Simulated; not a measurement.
# Cd2Se2, PBE: a self-consistent calculation at fixed positions

Program: an electronic-structure code (development build), plane waves with its own PAW datasets. The cell is disordered. It was generated, and needn't be a real material.

## Input

Lengths are in Å, energies in eV and positions fractional. Keys for the starting density, mixing and convergence are left out.

```yaml
crystal:
  lattice:
    - [4.875599, -0.508764, -0.857873]
    - [-0.484952, 5.349651, -0.346945]
    - [0.156826, -0.106508, 4.463133]
  atoms:
    - { symbol: Cd, position: [0.599989, 0.454719, 0.967426] }
    - { symbol: Cd, position: [0.089246, 0.186073, 0.27543] }
    - { symbol: Se, position: [0.578124, 0.960062, 0.543654] }
    - { symbol: Se, position: [0.034793, 0.697462, 0.601543] }
kpoints:
  mp_grid: { grid: [4, 4, 4], shift: [0.5, 0.0, 0.0] }
magnetization:
  spin_polarized: false
scf:
  occupations: { method: fermi_dirac }
  lower_state_search: "off"
hamiltonian:
  pseudopotentials: { kind: paw }
  xc: pbe
basis:
  ecutwfc: 420
```

## Result

- Free energy: -27446.6161 eV per cell, -6861.6540 eV per atom (its zero depends on the PAW datasets)
- Energy extrapolated to zero smearing: -27446.5767 eV per cell
- Valence electrons: 72
- k-points at the start of the run: 32
- Spin: not polarised

Electrons near each atom are the smooth valence density's integral over a sphere (radii in Å: Cd 1.40, Se 1.40). The spheres may overlap, only waves up to 11 Å⁻¹ are summed, and the values aren't ionic charges.

| Atom | Electrons |
|---|---|
| Cd 1 | 18.49 |
| Cd 2 | 18.54 |
| Se 3 | 14.71 |
| Se 4 | 14.72 |

Long-wave Fourier components of the smooth valence density, as its integral over the cell times exp(-iG·r), in electrons:

| h k l | d, Å | Re | Im |
|---|---|---|---|
| 0 1 0 | 5.259 | -0.85 | -4.11 |
| 1 0 0 | 4.837 | 1.88 | 4.37 |
| 0 0 1 | 4.395 | -9.76 | -1.43 |
| 1 -1 0 | 3.963 | 6.42 | -5.67 |
| 0 1 -1 | 3.588 | -2.73 | -6.06 |
| 1 0 -1 | 3.537 | -3.41 | 17.1 |
| 1 1 0 | 3.260 | -1.33 | -4.62 |
| 0 1 1 | 3.191 | -40.5 | -20.3 |
| 1 0 1 | 3.028 | -20.6 | -3.95 |
| 1 -1 -1 | 3.000 | 5.21 | 3.48 |
| 1 -1 1 | 2.890 | 30.9 | -25.3 |
| 1 1 -1 | 2.874 | 41.8 | -14.1 |
| 0 2 0 | 2.629 | 2.65 | -3.49 |
| 1 -2 0 | 2.524 | -18.1 | 37.9 |

This state isn't known to be the ground state.
